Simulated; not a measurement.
# MnBa15O16, r2SCAN: a self-consistent calculation at fixed positions

Program: an electronic-structure code (development build), plane waves with its own PAW datasets. The cell is a crystal's, with a point defect. It was generated, and needn't be a real material.

## Input

Lengths are in Å, energies in eV and positions fractional. Keys for the starting density, mixing and convergence are left out.

```yaml
crystal:
  lattice:
    - [-5.62252259, 5.62252259, 5.62252259]
    - [5.62252259, -5.62252259, 5.62252259]
    - [5.62252259, 5.62252259, -5.62252259]
  atoms:
    - { symbol: Mn, position: [0.0, 0.0, 0.0], spin: 3.0 }
    - { symbol: Ba, position: [0.0, 0.25, 0.75] }
    - { symbol: Ba, position: [0.0, 0.5, 0.5] }
    - { symbol: Ba, position: [0.0, 0.75, 0.25] }
    - { symbol: Ba, position: [0.25, 0.0, 0.75] }
    - { symbol: Ba, position: [0.25, 0.25, 0.5] }
    - { symbol: Ba, position: [0.25, 0.5, 0.25] }
    - { symbol: Ba, position: [0.25, 0.75, 0.0] }
    - { symbol: Ba, position: [0.5, 0.0, 0.5] }
    - { symbol: Ba, position: [0.5, 0.25, 0.25] }
    - { symbol: Ba, position: [0.5, 0.5, 0.0] }
    - { symbol: Ba, position: [0.5, 0.75, 0.75] }
    - { symbol: Ba, position: [0.75, 0.0, 0.25] }
    - { symbol: Ba, position: [0.75, 0.25, 0.0] }
    - { symbol: Ba, position: [0.75, 0.5, 0.75] }
    - { symbol: Ba, position: [0.75, 0.75, 0.5] }
    - { symbol: O, position: [0.5, 0.5, 0.5] }
    - { symbol: O, position: [0.5, 0.75, 0.25] }
    - { symbol: O, position: [0.5, 0.0, 0.0] }
    - { symbol: O, position: [0.5, 0.25, 0.75] }
    - { symbol: O, position: [0.75, 0.5, 0.25] }
    - { symbol: O, position: [0.741863466, 0.741863466, 0.0] }
    - { symbol: O, position: [0.741863466, 0.0, 0.741863466] }
    - { symbol: O, position: [0.75, 0.25, 0.5] }
    - { symbol: O, position: [0.0, 0.5, 0.0] }
    - { symbol: O, position: [0.0, 0.741863466, 0.741863466] }
    - { symbol: O, position: [0.0, 0.0, 0.5] }
    - { symbol: O, position: [0.0, 0.258136534, 0.258136534] }
    - { symbol: O, position: [0.25, 0.5, 0.75] }
    - { symbol: O, position: [0.25, 0.75, 0.5] }
    - { symbol: O, position: [0.258136534, 0.0, 0.258136534] }
    - { symbol: O, position: [0.258136534, 0.258136534, 0.0] }
kpoints:
  mp_grid: { grid: [3, 3, 3], shift: [0.5, 0.5, 0.5] }
magnetization:
  spin_polarized: true
scf:
  occupations: { method: fermi_dirac, width: 0.0727 }
hamiltonian:
  pseudopotentials: { kind: paw }
  xc: r2scan
basis:
  ecutwfc: 500
total_charge: 2
```

## Result

- Free energy: -102524.4778 eV per cell, -3203.8899 eV per atom (its zero depends on the PAW datasets)
- Energy extrapolated to zero smearing: -102524.3008 eV per cell
- Valence electrons: 259
- k-points at the start of the run: 4
- Spin: collinear

Electrons near each atom are the smooth valence density's integral over a sphere (radii in Å: Mn 1.40, Ba 1.40, O 0.95). The spheres may overlap, only waves up to 11 Å⁻¹ are summed, and the values aren't ionic charges. The spin moments are the program's own, from other spheres that don't overlap.

| Atom | Electrons | Spin moment, μB |
|---|---|---|
| Mn 1 | 13.31 | 4.74 |
| Ba 2 | 7.35 | 0.00 |
| Ba 3 | 7.37 | -0.01 |
| Ba 4 | 7.35 | 0.00 |
| Ba 5 | 7.35 | 0.00 |
| Ba 6 | 7.35 | 0.00 |
| Ba 7 | 7.35 | 0.00 |
| Ba 8 | 7.35 | 0.00 |
| Ba 9 | 7.37 | -0.01 |
| Ba 10 | 7.35 | 0.00 |
| Ba 11 | 7.37 | -0.01 |
| Ba 12 | 7.35 | 0.00 |
| Ba 13 | 7.35 | 0.00 |
| Ba 14 | 7.35 | 0.00 |
| Ba 15 | 7.35 | 0.00 |
| Ba 16 | 7.35 | 0.00 |
| O 17 | 5.56 | -0.12 |
| O 18 | 5.57 | -0.11 |
| O 19 | 5.56 | -0.12 |
| O 20 | 5.57 | -0.11 |
| O 21 | 5.57 | -0.11 |
| O 22 | 5.54 | -0.06 |
| O 23 | 5.54 | -0.06 |
| O 24 | 5.57 | -0.11 |
| O 25 | 5.56 | -0.12 |
| O 26 | 5.54 | -0.06 |
| O 27 | 5.56 | -0.12 |
| O 28 | 5.54 | -0.06 |
| O 29 | 5.57 | -0.11 |
| O 30 | 5.57 | -0.11 |
| O 31 | 5.54 | -0.06 |
| O 32 | 5.54 | -0.06 |

Long-wave Fourier components of the smooth valence density, as its integral over the cell times exp(-iG·r), in electrons:

| h k l | d, Å | Re | Im |
|---|---|---|---|
| 0 0 1 | 7.951 | 4.37 | 0.00 |
| 0 1 0 | 7.951 | 4.37 | 0.00 |
| 0 1 -1 | 7.951 | 4.37 | 0.00 |
| 1 0 0 | 7.951 | 4.37 | 0.00 |
| 1 0 -1 | 7.951 | 4.37 | 0.00 |
| 1 -1 0 | 7.951 | 4.37 | 0.00 |
| 1 1 -1 | 5.622 | 6.04 | 0.00 |
| 1 -1 1 | 5.622 | 6.04 | 0.00 |
| 1 -1 -1 | 5.622 | 6.04 | 0.00 |
| 0 1 1 | 4.591 | 5.21 | 0.00 |
| 0 1 -2 | 4.591 | 5.21 | 0.00 |
| 0 2 -1 | 4.591 | 5.21 | 0.00 |
| 1 0 1 | 4.591 | 5.21 | 0.00 |
| 1 0 -2 | 4.591 | 5.21 | 0.00 |

This state isn't known to be the ground state.
